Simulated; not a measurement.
# Ge4Be2, RPBE with spin-orbit coupling: a self-consistent calculation at fixed positions

Program: an electronic-structure code (development build), plane waves with its own PAW datasets. The cell is a known structure type with other elements put in, then strained and with its atoms displaced. It was generated, and needn't be a real material.

## Input

Lengths are in Å, energies in eV and positions fractional. Keys for the starting density, mixing and convergence are left out.

```yaml
crystal:
  lattice:
    - [3.976938, 0.092201, -0.085968]
    - [0.083132, 3.379404, -0.007952]
    - [-1.841889, -0.055215, 7.168332]
  atoms:
    - { symbol: Ge, position: [0.060064, 0.241883, 0.614734] }
    - { symbol: Ge, position: [0.963873, 0.752423, 0.386048] }
    - { symbol: Be, position: [0.397561, 0.240537, 0.296958] }
    - { symbol: Be, position: [0.594676, 0.752232, 0.715794] }
    - { symbol: Ge, position: [0.808947, 0.24138, 0.012779] }
    - { symbol: Ge, position: [0.18018, 0.739643, 0.971387] }
kpoints:
  mp_grid: { grid: [5, 5, 3], shift: [0.5, 0.5, 0.5] }
magnetization:
  noncollinear: true
  spin_orbit: true
scf:
  occupations: { method: fermi_dirac, width: 0.0256 }
hamiltonian:
  pseudopotentials: { kind: paw_fr }
  xc: rpbe
basis:
  ecutwfc: 420
```

## Result

- Free energy: -17385.9832 eV per cell, -2897.6639 eV per atom (its zero depends on the PAW datasets)
- Energy extrapolated to zero smearing: -17385.9799 eV per cell
- Valence electrons: 60
- k-points at the start of the run: 38
- Spin: spinor wavefunctions, with every site's spin moment under 0.01 μB

Electrons near each atom are the smooth valence density's integral over a sphere (radii in Å: Ge 1.40, Be 1.31). The spheres may overlap, only waves up to 11 Å⁻¹ are summed, and the values aren't ionic charges.

| Atom | Electrons |
|---|---|
| Ge 1 | 13.08 |
| Ge 2 | 13.07 |
| Be 3 | 1.44 |
| Be 4 | 1.51 |
| Ge 5 | 13.10 |
| Ge 6 | 13.12 |

Long-wave Fourier components of the smooth valence density, as its integral over the cell times exp(-iG·r), in electrons:

| h k l | d, Å | Re | Im |
|---|---|---|---|
| 0 0 1 | 7.127 | 5.36 | 1.35 |
| 1 0 -1 | 3.829 | -12.7 | 1.47 |
| 1 0 0 | 3.827 | 28.0 | -1.31 |
| 0 0 2 | 3.563 | 21.8 | 2.14 |
| 0 1 0 | 3.377 | 0.64 | 0.02 |
| 0 1 -1 | 3.055 | -9.93 | -0.19 |
| 1 0 -2 | 3.050 | 11.5 | -0.73 |
| 0 1 1 | 3.048 | 8.74 | -0.07 |
| 1 0 1 | 3.047 | -0.67 | 1.63 |
| 1 1 -1 | 2.594 | 9.00 | 1.14 |
| 1 1 0 | 2.591 | 11.1 | 1.75 |
| 1 -1 0 | 2.477 | -9.92 | -0.11 |
| 1 -1 -1 | 2.476 | -9.84 | 0.67 |
| 0 1 -2 | 2.455 | 21.0 | 0.18 |

This state isn't known to be the ground state.
